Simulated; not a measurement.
# Te2SbAg, r2SCAN: a self-consistent calculation at fixed positions

Program: an electronic-structure code (development build), plane waves with its own PAW datasets. The cell is a known structure type with other elements put in, at an estimated volume, with no exact symmetry. It was generated, and needn't be a real material.

## Input

Lengths are in Å, energies in eV and positions fractional. Keys for the starting density, mixing and convergence are left out.

```yaml
crystal:
  lattice:
    - [2.09932164, 3.57865053, -0.04507157]
    - [-2.12603209, 3.5940725, -0.05094685]
    - [0.01921694, -2.48821787, 7.41068224]
  atoms:
    - { symbol: Te, position: [0.214923, 0.281236, 0.733828] }
    - { symbol: Te, position: [0.745369, 0.755257, 0.267396] }
    - { symbol: Sb, position: [0.499272, 0.493592, 0.494367] }
    - { symbol: Ag, position: [0.010392, 0.99547, 0.02743] }
kpoints:
  mp_grid: { grid: [5, 5, 3], shift: [0.5, 0.0, 0.5] }
magnetization:
  spin_polarized: false
scf:
  occupations: { method: fermi_dirac }
  lower_state_search: "off"
hamiltonian:
  pseudopotentials: { kind: paw }
  xc: r2scan
basis:
  ecutwfc: 500
```

## Result

- Free energy: -28092.7662 eV per cell, -7023.1916 eV per atom (its zero depends on the PAW datasets)
- Energy extrapolated to zero smearing: -28092.7551 eV per cell
- Valence electrons: 66
- k-points at the start of the run: 38
- Spin: not polarised

Electrons near each atom are the smooth valence density's integral over a sphere (radii in Å: Te 1.40, Sb 1.40, Ag 1.40). The spheres may overlap, only waves up to 11 Å⁻¹ are summed, and the values aren't ionic charges.

| Atom | Electrons |
|---|---|
| Te 1 | 14.10 |
| Te 2 | 14.16 |
| Sb 3 | 13.02 |
| Ag 4 | 17.89 |

Long-wave Fourier components of the smooth valence density, as the integral over the cell of the density times exp(-iG·r), in electrons:

| h k l | d, Å | Re | Im |
|---|---|---|---|
| 0 0 1 | 7.377 | 0.91 | -3.46 |
| 0 0 2 | 3.688 | 2.18 | -3.99 |
| 0 1 0 | 3.594 | 2.34 | 0.24 |
| 1 0 0 | 3.575 | 6.09 | -0.75 |
| 1 1 -1 | 3.554 | 5.90 | 1.83 |
| 0 1 -1 | 3.484 | 2.85 | 5.13 |
| 1 0 -1 | 3.459 | 2.72 | -1.51 |
| 1 1 0 | 3.385 | 2.64 | -0.29 |
| 1 1 -2 | 3.046 | 39.8 | 3.99 |
| 0 1 1 | 3.026 | 40.2 | -3.40 |
| 1 0 1 | 3.019 | 39.5 | -0.42 |
| 0 1 -2 | 2.839 | 8.02 | 4.16 |
| 1 0 -2 | 2.822 | 5.29 | 4.16 |
| 1 1 1 | 2.751 | 5.50 | -3.12 |

This state isn't known to be the ground state.
